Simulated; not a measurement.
# Se4Pd2, r2SCAN: a self-consistent calculation at fixed positions

Program: an electronic-structure code (development build), plane waves with its own PAW datasets. The cell is a known structure type with other elements put in, then strained and with its atoms displaced. It was generated, and needn't be a real material.

## Input

Lengths are in Å, energies in eV and positions fractional. Keys for the starting density, mixing and convergence are left out.

```yaml
crystal:
  lattice:
    - [3.887802, 0.010987, 0.079523]
    - [0.010987, 3.817558, -0.049569]
    - [0.162482, -0.101279, 7.970196]
  atoms:
    - { symbol: Se, position: [0.992703, 0.977354, 0.002734] }
    - { symbol: Se, position: [0.520072, 0.49195, 0.0059] }
    - { symbol: Se, position: [0.514692, 0.995899, 0.638469] }
    - { symbol: Se, position: [0.003854, 0.486797, 0.376189] }
    - { symbol: Pd, position: [0.504948, 0.994796, 0.255674] }
    - { symbol: Pd, position: [0.001555, 0.479627, 0.726089] }
kpoints:
  mp_grid: { grid: [5, 5, 3], shift: [0.5, 0.5, 0.0] }
magnetization:
  spin_polarized: false
scf:
  occupations: { method: cold, width: 0.0715 }
  lower_state_search: "off"
hamiltonian:
  pseudopotentials: { kind: paw }
  xc: r2scan
basis:
  ecutwfc: 500
```

## Result

- Free energy: -35882.3939 eV per cell, -5980.3990 eV per atom (its zero depends on the PAW datasets)
- Energy extrapolated to zero smearing: -35882.3933 eV per cell
- Valence electrons: 100
- k-points at the start of the run: 38
- Spin: not polarised

Electrons near each atom are the smooth valence density's integral over a sphere (radii in Å: Se 1.40, Pd 1.40). The spheres may overlap, only waves up to 11 Å⁻¹ are summed, and the values aren't ionic charges.

| Atom | Electrons |
|---|---|
| Se 1 | 14.93 |
| Se 2 | 14.93 |
| Se 3 | 14.76 |
| Se 4 | 14.76 |
| Pd 5 | 17.06 |
| Pd 6 | 17.05 |

Long-wave Fourier components of the smooth valence density, as the integral over the cell of the density times exp(-iG·r), in electrons:

| h k l | d, Å | Re | Im |
|---|---|---|---|
| 0 0 1 | 7.963 | 6.39 | -0.06 |
| 0 0 2 | 3.982 | -4.00 | -4.30 |
| 1 0 0 | 3.885 | 0.14 | 3.26 |
| 0 1 0 | 3.817 | 0.04 | -0.88 |
| 1 0 1 | 3.550 | -2.69 | 10.2 |
| 0 1 -1 | 3.477 | 0.99 | 9.80 |
| 1 0 -1 | 3.437 | -1.76 | -6.99 |
| 0 1 1 | 3.408 | 3.23 | -6.09 |
| 1 0 2 | 2.840 | 3.73 | 18.4 |
| 0 1 -2 | 2.792 | -3.20 | 17.9 |
| 1 1 0 | 2.732 | -21.6 | -0.08 |
| 1 0 -2 | 2.725 | 1.18 | -15.2 |
| 0 1 2 | 2.720 | -1.79 | -13.9 |
| 1 -1 0 | 2.714 | -21.3 | 1.67 |

This state isn't known to be the ground state.
